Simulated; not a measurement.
# P2Ag6O8, PBE: a self-consistent calculation at fixed positions

Program: an electronic-structure code (development build), plane waves with its own PAW datasets. The cell matches entry 1010324 of the Crystallography Open Database, at 0.986 times its volume per atom.

## Input

Lengths are in Å, energies in eV and positions fractional. Keys for the starting density, mixing and convergence are left out.

```yaml
crystal:
  lattice:
    - [5.966406, 0.0, 0.0]
    - [0.0, 5.966406, 0.0]
    - [0.0, 0.0, 5.966406]
  atoms:
    - { symbol: P, position: [0.0, 0.0, 0.0] }
    - { symbol: P, position: [0.5, 0.5, 0.5] }
    - { symbol: Ag, position: [0.5, 0.25, 0.0] }
    - { symbol: Ag, position: [0.75, 0.0, 0.5] }
    - { symbol: Ag, position: [0.5, 0.75, 0.0] }
    - { symbol: Ag, position: [0.25, 0.0, 0.5] }
    - { symbol: Ag, position: [0.0, 0.5, 0.25] }
    - { symbol: Ag, position: [0.0, 0.5, 0.75] }
    - { symbol: O, position: [0.345, 0.345, 0.345] }
    - { symbol: O, position: [0.845, 0.155, 0.155] }
    - { symbol: O, position: [0.655, 0.655, 0.345] }
    - { symbol: O, position: [0.155, 0.845, 0.155] }
    - { symbol: O, position: [0.345, 0.655, 0.655] }
    - { symbol: O, position: [0.845, 0.845, 0.845] }
    - { symbol: O, position: [0.655, 0.345, 0.655] }
    - { symbol: O, position: [0.155, 0.155, 0.845] }
kpoints:
  mp_grid: { grid: [3, 3, 3], shift: [0.5, 0.5, 0.5] }
magnetization:
  spin_polarized: false
scf:
  occupations: { method: fermi_dirac }
  lower_state_search: "off"
hamiltonian:
  pseudopotentials: { kind: paw }
  xc: pbe
basis:
  ecutwfc: 420
```

## Result

- Free energy: -51590.4826 eV per cell, -3224.4052 eV per atom (its zero depends on the PAW datasets)
- Energy extrapolated to zero smearing: -51590.4784 eV per cell
- Valence electrons: 172
- k-points at the start of the run: 4
- Spin: not polarised

Electrons near each atom are the smooth valence density's integral over a sphere (radii in Å: P 1.39, Ag 1.40, O 0.95). The spheres may overlap, only waves up to 11 Å⁻¹ are summed, and the values aren't ionic charges.

| Atom | Electrons |
|---|---|
| P 1 | 8.56 |
| P 2 | 8.56 |
| Ag 3 | 17.97 |
| Ag 4 | 17.97 |
| Ag 5 | 17.97 |
| Ag 6 | 17.97 |
| Ag 7 | 17.97 |
| Ag 8 | 17.97 |
| O 9 | 5.80 |
| O 10 | 5.80 |
| O 11 | 5.80 |
| O 12 | 5.80 |
| O 13 | 5.80 |
| O 14 | 5.80 |
| O 15 | 5.80 |
| O 16 | 5.80 |

Long-wave Fourier components of the smooth valence density, as its integral over the cell times exp(-iG·r), in electrons:

| h k l | d, Å | Re | Im |
|---|---|---|---|
| 0 1 1 | 4.219 | -12.0 | 0.00 |
| 0 1 -1 | 4.219 | -12.0 | 0.00 |
| 1 0 1 | 4.219 | -12.0 | 0.00 |
| 1 0 -1 | 4.219 | -12.0 | 0.00 |
| 1 1 0 | 4.219 | -12.0 | 0.00 |
| 1 -1 0 | 4.219 | -12.0 | 0.00 |
| 0 0 2 | 2.983 | 15.3 | 0.00 |
| 0 2 0 | 2.983 | 15.3 | 0.00 |
| 2 0 0 | 2.983 | 15.3 | 0.00 |
| 0 1 2 | 2.668 | 46.3 | 0.00 |
| 0 1 -2 | 2.668 | 46.3 | 0.00 |
| 0 2 1 | 2.668 | -46.3 | 0.00 |
| 0 2 -1 | 2.668 | -46.3 | 0.00 |
| 1 0 2 | 2.668 | -46.3 | 0.00 |

This state isn't known to be the ground state.
